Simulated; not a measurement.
# AuLa, PBE: a self-consistent calculation at fixed positions

Program: an electronic-structure code (development build), plane waves with its own PAW datasets. The system is an isolated atom, molecule or cluster in a periodic box.

## Input

Lengths are in Å, energies in eV and positions fractional. Keys for the starting density, mixing and convergence are left out.

```yaml
crystal:
  lattice:
    - [9.445607, 0.0, 0.0]
    - [0.0, 8.000339, 0.0]
    - [0.0, 0.0, 10.088419]
  atoms:
    - { symbol: Au, position: [0.643467, 0.567284, 0.977264] }
    - { symbol: La, position: [0.985106, 0.741592, 0.107587] }
kpoints:
  mp_grid: { grid: [1, 1, 1], shift: [0.0, 0.0, 0.0] }
magnetization:
  spin_polarized: false
scf:
  occupations: { method: fermi_dirac }
  lower_state_search: "off"
hamiltonian:
  pseudopotentials: { kind: paw }
  xc: pbe
basis:
  ecutwfc: 420
```

## Result

- Free energy: -19394.4430 eV per cell, -9697.2215 eV per atom (its zero depends on the PAW datasets)
- Energy extrapolated to zero smearing: -19394.2577 eV per cell
- Valence electrons: 30
- k-points at the start of the run: 1
- Spin: not polarised

Electrons near each atom are the smooth valence density's integral over a sphere (radii in Å: Au 1.40, La 1.40). The spheres may overlap, only waves up to 11 Å⁻¹ are summed, and the values aren't ionic charges.

| Atom | Electrons |
|---|---|
| Au 1 | 17.65 |
| La 2 | 8.07 |

Long-wave Fourier components of the smooth valence density, as its integral over the cell times exp(-iG·r), in electrons:

| h k l | d, Å | Re | Im |
|---|---|---|---|
| 0 0 1 | 10.088 | 25.6 | -3.29 |
| 1 0 0 | 9.446 | -2.01 | 15.4 |
| 0 1 0 | 8.000 | -16.8 | 16.1 |
| 1 0 1 | 6.895 | -5.53 | 7.46 |
| 1 0 -1 | 6.895 | -2.76 | 21.0 |
| 0 1 1 | 6.269 | -11.8 | 11.3 |
| 0 1 -1 | 6.269 | -19.7 | 15.0 |
| 1 1 0 | 6.105 | 2.82 | -8.68 |
| 1 -1 0 | 6.105 | 15.4 | -15.7 |
| 1 1 1 | 5.223 | 9.69 | -8.79 |
| 1 1 -1 | 5.223 | -3.73 | -11.3 |
| 1 -1 1 | 5.223 | 11.0 | -11.2 |
| 1 -1 -1 | 5.223 | 17.9 | -14.8 |
| 0 0 2 | 5.044 | 16.9 | -2.44 |

This state isn't known to be the ground state.
